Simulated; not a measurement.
# Te4Ag6Sr2, a composed functional: a self-consistent calculation at fixed positions

Program: an electronic-structure code (development build), plane waves with its own PAW datasets. The cell is a known structure type with other elements put in, then strained and with its atoms displaced. It was generated, and needn't be a real material.

## Input

Lengths are in Å, energies in eV and positions fractional. Keys for the starting density, mixing and convergence are left out.

```yaml
crystal:
  lattice:
    - [0.002486, 4.491336, -0.08648]
    - [8.437819, -2.240905, 0.193325]
    - [3.161516, 0.163755, -8.206381]
  atoms:
    - { symbol: Te, position: [0.531872, 0.029851, 0.778766] }
    - { symbol: Te, position: [0.50789, 0.977388, 0.269014] }
    - { symbol: Ag, position: [0.607162, 0.172263, 0.377796] }
    - { symbol: Ag, position: [0.454462, 0.851809, 0.597063] }
    - { symbol: Te, position: [0.815818, 0.612314, 0.707553] }
    - { symbol: Te, position: [0.187643, 0.396368, 0.324388] }
    - { symbol: Sr, position: [0.18001, 0.267672, 0.978997] }
    - { symbol: Sr, position: [0.86048, 0.735993, 0.026465] }
    - { symbol: Ag, position: [0.946997, 0.85753, 0.410666] }
    - { symbol: Ag, position: [0.106365, 0.154742, 0.572577] }
    - { symbol: Ag, position: [0.636847, 0.374576, 0.56233] }
    - { symbol: Ag, position: [0.342238, 0.618114, 0.476035] }
kpoints:
  mp_grid: { grid: [4, 3, 2], shift: [0.5, 0.5, 0.0] }
magnetization:
  spin_polarized: false
scf:
  occupations: { method: fermi_dirac, width: 0.1468 }
  lower_state_search: "off"
hamiltonian:
  pseudopotentials: { kind: paw }
  xc: { exchange: b88, correlation: pbe }
basis:
  ecutwfc: 420
```

## Result

- Free energy: -80772.8552 eV per cell, -6731.0713 eV per atom (its zero depends on the PAW datasets)
- Energy extrapolated to zero smearing: -80772.6899 eV per cell
- Valence electrons: 198
- k-points at the start of the run: 12
- Spin: not polarised

Electrons near each atom are the smooth valence density's integral over a sphere (radii in Å: Te 1.40, Ag 1.40, Sr 1.40). The spheres may overlap, only waves up to 11 Å⁻¹ are summed, and the values aren't ionic charges.

| Atom | Electrons |
|---|---|
| Te 1 | 14.24 |
| Te 2 | 14.65 |
| Ag 3 | 18.61 |
| Ag 4 | 18.37 |
| Te 5 | 14.19 |
| Te 6 | 14.30 |
| Sr 7 | 7.94 |
| Sr 8 | 7.96 |
| Ag 9 | 18.31 |
| Ag 10 | 18.31 |
| Ag 11 | 18.18 |
| Ag 12 | 18.21 |

Long-wave Fourier components of the smooth valence density, as its integral over the cell times exp(-iG·r), in electrons:

| h k l | d, Å | Re | Im |
|---|---|---|---|
| 0 0 1 | 8.257 | -85.4 | 0.99 |
| 0 1 0 | 7.928 | 18.8 | -2.84 |
| 0 1 1 | 7.054 | -9.45 | -3.03 |
| 0 1 -1 | 4.935 | 6.36 | 5.57 |
| 1 -1 0 | 4.333 | -9.78 | 0.76 |
| 0 1 2 | 4.318 | -8.53 | 10.0 |
| 1 0 0 | 4.305 | -26.3 | 1.56 |
| 0 2 1 | 4.176 | 20.6 | -3.48 |
| 0 0 2 | 4.128 | 18.8 | 6.49 |
| 1 0 1 | 4.039 | 6.51 | 0.01 |
| 0 2 0 | 3.964 | -4.96 | 1.65 |
| 1 -1 -1 | 3.929 | -8.14 | -7.11 |
| 1 -1 1 | 3.751 | 19.0 | -1.91 |
| 1 0 -1 | 3.628 | 26.1 | 8.38 |

This state isn't known to be the ground state.
